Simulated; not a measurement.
# Ca2Yb2F12, r2SCAN: a self-consistent calculation at fixed positions

Program: an electronic-structure code (development build), plane waves with its own PAW datasets. The cell is a known structure type with other elements put in, at an estimated volume. It was generated, and needn't be a real material.

## Input

Lengths are in Å, energies in eV and positions fractional. Keys for the starting density, mixing and convergence are left out.

```yaml
crystal:
  lattice:
    - [5.22083285, 0.0, 0.0]
    - [0.0, 5.22083285, 0.0]
    - [0.0, 0.0, 7.63914418]
  atoms:
    - { symbol: Ca, position: [0.0, 0.0, 0.5] }
    - { symbol: Ca, position: [0.0, 0.0, 0.0] }
    - { symbol: Yb, position: [0.5, 0.5, 0.75] }
    - { symbol: Yb, position: [0.5, 0.5, 0.25] }
    - { symbol: F, position: [0.2103, 0.255, 0.3184] }
    - { symbol: F, position: [0.745, 0.2103, 0.8184] }
    - { symbol: F, position: [0.7897, 0.745, 0.3184] }
    - { symbol: F, position: [0.255, 0.7897, 0.8184] }
    - { symbol: F, position: [0.7897, 0.745, 0.6816] }
    - { symbol: F, position: [0.255, 0.7897, 0.1816] }
    - { symbol: F, position: [0.2103, 0.255, 0.6816] }
    - { symbol: F, position: [0.745, 0.2103, 0.1816] }
    - { symbol: F, position: [0.344, 0.6769, 0.5] }
    - { symbol: F, position: [0.3231, 0.344, 0.0] }
    - { symbol: F, position: [0.656, 0.3231, 0.5] }
    - { symbol: F, position: [0.6769, 0.656, 0.0] }
kpoints:
  mp_grid: { grid: [4, 4, 3], shift: [0.5, 0.5, 0.0] }
magnetization:
  spin_polarized: false
scf:
  occupations: { method: fermi_dirac }
  lower_state_search: standard
hamiltonian:
  pseudopotentials: { kind: paw }
  xc: r2scan
basis:
  ecutwfc: 500
```

## Result

- Free energy: -40992.7448 eV per cell, -2562.0465 eV per atom (its zero depends on the PAW datasets)
- Energy extrapolated to zero smearing: -40992.3009 eV per cell
- Valence electrons: 152
- k-points at the start of the run: 8
- Spin: not polarised

Electrons near each atom are the smooth valence density's integral over a sphere (radii in Å: Ca 1.40, Yb 1.40, F 0.96). The spheres may overlap, only waves up to 11 Å⁻¹ are summed, and the values aren't ionic charges.

| Atom | Electrons |
|---|---|
| Ca 1 | 8.51 |
| Ca 2 | 8.51 |
| Yb 3 | 22.30 |
| Yb 4 | 22.30 |
| F 5 | 6.74 |
| F 6 | 6.74 |
| F 7 | 6.74 |
| F 8 | 6.74 |
| F 9 | 6.74 |
| F 10 | 6.74 |
| F 11 | 6.74 |
| F 12 | 6.74 |
| F 13 | 6.72 |
| F 14 | 6.72 |
| F 15 | 6.72 |
| F 16 | 6.72 |

Long-wave Fourier components of the smooth valence density, as its integral over the cell times exp(-iG·r), in electrons:

| h k l | d, Å | Re | Im |
|---|---|---|---|
| 0 1 0 | 5.221 | -32.6 | 0.00 |
| 1 0 0 | 5.221 | -32.6 | 0.00 |
| 0 1 1 | 4.310 | 1.51 | 0.00 |
| 0 1 -1 | 4.310 | 1.51 | 0.00 |
| 1 0 1 | 4.310 | -1.51 | 0.00 |
| 1 0 -1 | 4.310 | -1.51 | 0.00 |
| 0 0 2 | 3.820 | -30.7 | 0.00 |
| 1 1 0 | 3.692 | 54.4 | 0.00 |
| 1 -1 0 | 3.692 | 54.4 | 0.00 |
| 1 1 1 | 3.324 | 1.52 | 0.00 |
| 1 1 -1 | 3.324 | 1.52 | 0.00 |
| 1 -1 1 | 3.324 | -1.52 | 0.00 |
| 1 -1 -1 | 3.324 | -1.52 | 0.00 |
| 0 1 2 | 3.083 | 30.1 | 0.00 |

This state isn't known to be the ground state.
